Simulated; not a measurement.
# SnLi2Au, BLYP: a self-consistent calculation at fixed positions

Program: an electronic-structure code (development build), plane waves with its own PAW datasets. The cell matches entry 1510220 of the Crystallography Open Database, at 1.046 times its volume per atom.

## Input

Lengths are in Å, energies in eV and positions fractional. Keys for the starting density, mixing and convergence are left out.

```yaml
crystal:
  lattice:
    - [0.0, 3.26793186, 3.26793186]
    - [3.26793186, 0.0, 3.26793186]
    - [3.26793186, 3.26793186, 0.0]
  atoms:
    - { symbol: Sn, position: [0.0, 0.0, 0.0] }
    - { symbol: Li, position: [0.5, 0.5, 0.5] }
    - { symbol: Li, position: [0.25, 0.25, 0.25] }
    - { symbol: Au, position: [0.75, 0.75, 0.75] }
kpoints:
  mp_grid: { grid: [5, 5, 5], shift: [0.0, 0.0, 0.0] }
magnetization:
  spin_polarized: false
scf:
  occupations: { method: fermi_dirac }
  lower_state_search: "off"
hamiltonian:
  pseudopotentials: { kind: paw }
  xc: blyp
basis:
  ecutwfc: 420
```

## Result

- Free energy: -19628.7554 eV per cell, -4907.1888 eV per atom (its zero depends on the PAW datasets)
- Energy extrapolated to zero smearing: -19628.7409 eV per cell
- Valence electrons: 39
- k-points at the start of the run: 10
- Spin: not polarised

Electrons near each atom are the smooth valence density's integral over a sphere (radii in Å: Sn 1.40, Li 1.40, Au 1.40). The spheres may overlap, only waves up to 11 Å⁻¹ are summed, and the values aren't ionic charges.

| Atom | Electrons |
|---|---|
| Sn 1 | 12.36 |
| Li 2 | 2.68 |
| Li 3 | 2.68 |
| Au 4 | 17.92 |

Long-wave Fourier components of the smooth valence density, as its integral over the cell times exp(-iG·r), in electrons:

| h k l | d, Å | Re | Im |
|---|---|---|---|
| 0 0 1 | 3.773 | 7.61 | 11.8 |
| 0 1 0 | 3.773 | 7.61 | 11.8 |
| 1 0 0 | 3.773 | 7.61 | 11.8 |
| 1 1 1 | 3.773 | 7.61 | -11.8 |
| 0 1 1 | 3.268 | -3.80 | 0.00 |
| 1 0 1 | 3.268 | -3.80 | 0.00 |
| 1 1 0 | 3.268 | -3.80 | 0.00 |
| 0 1 -1 | 2.311 | 18.1 | 0.00 |
| 1 0 -1 | 2.311 | 18.1 | 0.00 |
| 1 1 2 | 2.311 | 18.1 | 0.00 |
| 1 2 1 | 2.311 | 18.1 | 0.00 |
| 1 -1 0 | 2.311 | 18.1 | 0.00 |
| 2 1 1 | 2.311 | 18.1 | 0.00 |
| 0 1 2 | 1.971 | 3.61 | -5.32 |

This state isn't known to be the ground state.
